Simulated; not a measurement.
# AsPb, PBE: a self-consistent calculation at fixed positions

Program: an electronic-structure code (development build), plane waves with its own PAW datasets. The cell is a known structure type with other elements put in, then strained and with its atoms displaced. It was generated, and needn't be a real material.

## Input

Lengths are in Å, energies in eV and positions fractional. Keys for the starting density, mixing and convergence are left out.

```yaml
crystal:
  lattice:
    - [-0.00274, 3.139842, 3.146214]
    - [3.158379, -0.002787, 3.146261]
    - [3.155175, 3.136686, 0.000417]
  atoms:
    - { symbol: As, position: [0.272489, 0.245409, 0.205542] }
    - { symbol: Pb, position: [0.041553, 0.080325, 0.940483] }
kpoints:
  mp_grid: { grid: [5, 5, 5], shift: [0.0, 0.0, 0.0] }
magnetization:
  spin_polarized: false
scf:
  occupations: { method: fermi_dirac, width: 0.0275 }
  lower_state_search: "off"
hamiltonian:
  pseudopotentials: { kind: paw }
  xc: pbe
basis:
  ecutwfc: 420
```

## Result

- Free energy: -16761.4651 eV per cell, -8380.7326 eV per atom (its zero depends on the PAW datasets)
- Energy extrapolated to zero smearing: -16761.4627 eV per cell
- Valence electrons: 29
- k-points at the start of the run: 63
- Spin: not polarised

Electrons near each atom are the smooth valence density's integral over a sphere (radii in Å: As 1.40, Pb 1.40). The spheres may overlap, only waves up to 11 Å⁻¹ are summed, and the values aren't ionic charges.

| Atom | Electrons |
|---|---|
| As 1 | 14.14 |
| Pb 2 | 12.14 |

Long-wave Fourier components of the smooth valence density, as its integral over the cell times exp(-iG·r), in electrons:

| h k l | d, Å | Re | Im |
|---|---|---|---|
| 0 1 0 | 3.637 | 8.10 | -15.5 |
| 1 0 0 | 3.637 | 6.98 | -13.4 |
| 1 1 1 | 3.633 | 6.30 | 7.77 |
| 0 0 1 | 3.632 | 11.4 | -7.60 |
| 0 1 1 | 3.158 | -2.09 | -4.17 |
| 1 1 0 | 3.146 | -4.63 | -4.26 |
| 1 0 1 | 3.140 | -2.48 | -0.53 |
| 1 2 1 | 2.229 | 11.0 | -2.46 |
| 1 0 -1 | 2.229 | 11.3 | -6.27 |
| 1 -1 0 | 2.229 | 12.8 | -0.10 |
| 1 1 2 | 2.224 | 12.2 | 3.34 |
| 2 1 1 | 2.223 | 11.9 | -2.87 |
| 0 1 -1 | 2.222 | 10.9 | -5.90 |
| 0 2 1 | 1.904 | 0.85 | 4.02 |

This state isn't known to be the ground state.
